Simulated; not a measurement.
# Rh2I2F2, a composed functional: a self-consistent calculation at fixed positions

Program: an electronic-structure code (development build), plane waves with its own PAW datasets. The cell is a known structure type with other elements put in, at an estimated volume. It was generated, and needn't be a real material.

## Input

Lengths are in Å, energies in eV and positions fractional. Keys for the starting density, mixing and convergence are left out.

```yaml
crystal:
  lattice:
    - [4.19268999, 0.0, 0.0]
    - [0.0, 4.19268999, 0.0]
    - [0.0, 0.0, 7.17279769]
  atoms:
    - { symbol: Rh, position: [0.25, 0.25, 0.1704] }
    - { symbol: Rh, position: [0.75, 0.75, 0.8296] }
    - { symbol: I, position: [0.25, 0.25, 0.6522] }
    - { symbol: I, position: [0.75, 0.75, 0.3478] }
    - { symbol: F, position: [0.75, 0.25, 0.0] }
    - { symbol: F, position: [0.25, 0.75, 0.0] }
kpoints:
  mp_grid: { grid: [4, 4, 3], shift: [0.5, 0.5, 0.0] }
magnetization:
  spin_polarized: false
scf:
  occupations: { method: fermi_dirac }
  lower_state_search: "off"
hamiltonian:
  pseudopotentials: { kind: paw }
  xc: { exchange: r2scan, correlation: pbe }
basis:
  ecutwfc: 500
```

## Result

- Free energy: -29497.8156 eV per cell, -4916.3026 eV per atom (its zero depends on the PAW datasets)
- Energy extrapolated to zero smearing: -29497.5835 eV per cell
- Valence electrons: 82
- k-points at the start of the run: 6
- Spin: not polarised

Electrons near each atom are the smooth valence density's integral over a sphere (radii in Å: Rh 1.40, I 1.40, F 0.96). The spheres may overlap, only waves up to 11 Å⁻¹ are summed, and the values aren't ionic charges.

| Atom | Electrons |
|---|---|
| Rh 1 | 15.55 |
| Rh 2 | 15.55 |
| I 3 | 14.94 |
| I 4 | 14.94 |
| F 5 | 6.66 |
| F 6 | 6.66 |

Long-wave Fourier components of the smooth valence density, as its integral over the cell times exp(-iG·r), in electrons:

| h k l | d, Å | Re | Im |
|---|---|---|---|
| 0 0 1 | 7.173 | 10.7 | 0.00 |
| 0 1 1 | 3.620 | -2.35 | 0.00 |
| 0 1 -1 | 3.620 | 2.35 | 0.00 |
| 1 0 1 | 3.620 | -2.35 | 0.00 |
| 1 0 -1 | 3.620 | 2.35 | 0.00 |
| 0 0 2 | 3.586 | -9.02 | 0.00 |
| 1 1 0 | 2.965 | -30.1 | 0.00 |
| 1 -1 0 | 2.965 | 30.1 | 0.00 |
| 1 1 1 | 2.740 | 11.7 | 0.00 |
| 1 1 -1 | 2.740 | 11.7 | 0.00 |
| 1 -1 1 | 2.740 | -11.7 | 0.00 |
| 1 -1 -1 | 2.740 | -11.7 | 0.00 |
| 0 1 2 | 2.725 | -33.7 | 0.00 |
| 0 1 -2 | 2.725 | 33.7 | 0.00 |

This state isn't known to be the ground state.
